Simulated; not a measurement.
# Tl2Ga2Se4, a composed functional: a self-consistent calculation at fixed positions

Program: an electronic-structure code (development build), plane waves with its own PAW datasets. The cell is strained, with displaced atoms. It was generated, and needn't be a real material.

## Input

Lengths are in Å, energies in eV and positions fractional. Keys for the starting density, mixing and convergence are left out.

```yaml
crystal:
  lattice:
    - [0.062865, 0.032799, 6.417898]
    - [4.069277, -4.011491, 3.227815]
    - [4.002921, 4.008, -3.148922]
  atoms:
    - { symbol: Tl, position: [0.260895, 0.027085, 0.00131] }
    - { symbol: Tl, position: [0.735201, 0.050497, 0.005358] }
    - { symbol: Ga, position: [0.715251, 0.487369, 0.507253] }
    - { symbol: Ga, position: [0.250546, 0.563759, 0.493405] }
    - { symbol: Se, position: [0.694455, 0.481372, 0.81637] }
    - { symbol: Se, position: [0.164634, 0.14621, 0.489289] }
    - { symbol: Se, position: [0.322227, 0.491987, 0.19756] }
    - { symbol: Se, position: [0.815266, 0.826975, 0.501561] }
kpoints:
  mp_grid: { grid: [4, 3, 3], shift: [0.5, 0.5, 0.0] }
magnetization:
  spin_polarized: false
scf:
  occupations: { method: gaussian, width: 0.2163 }
  lower_state_search: "off"
hamiltonian:
  pseudopotentials: { kind: paw }
  xc: { exchange: r2scan, correlation: pbesol }
basis:
  ecutwfc: 500
```

## Result

- Free energy: -52476.2810 eV per cell, -6559.5351 eV per atom (its zero depends on the PAW datasets)
- Energy extrapolated to zero smearing: -52476.2810 eV per cell
- Valence electrons: 116
- k-points at the start of the run: 18
- Spin: not polarised

Electrons near each atom are the smooth valence density's integral over a sphere (radii in Å: Tl 1.40, Ga 1.40, Se 1.40). The spheres may overlap, only waves up to 11 Å⁻¹ are summed, and the values aren't ionic charges.

| Atom | Electrons |
|---|---|
| Tl 1 | 11.19 |
| Tl 2 | 11.18 |
| Ga 3 | 12.39 |
| Ga 4 | 12.30 |
| Se 5 | 15.35 |
| Se 6 | 14.95 |
| Se 7 | 15.40 |
| Se 8 | 15.02 |

Long-wave Fourier components of the smooth valence density, as its integral over the cell times exp(-iG·r), in electrons:

| h k l | d, Å | Re | Im |
|---|---|---|---|
| 0 1 0 | 5.703 | -14.4 | -2.66 |
| 0 0 1 | 5.697 | -19.8 | -1.66 |
| 1 1 0 | 5.071 | 5.21 | -2.12 |
| 1 0 0 | 5.043 | -2.20 | 1.08 |
| 1 1 -1 | 4.993 | -13.1 | 0.88 |
| 1 0 -1 | 4.976 | 9.52 | -0.23 |
| 0 1 1 | 4.035 | 14.1 | -9.74 |
| 0 1 -1 | 4.026 | 13.9 | -8.89 |
| 2 1 -1 | 3.208 | 13.1 | 6.56 |
| 1 1 1 | 3.174 | 27.6 | 1.89 |
| 1 0 1 | 3.165 | -33.4 | 1.28 |
| 1 2 0 | 3.163 | -41.3 | -4.64 |
| 1 -1 0 | 3.143 | 26.0 | -2.83 |
| 1 2 -1 | 3.142 | 48.2 | 4.26 |

This state isn't known to be the ground state.
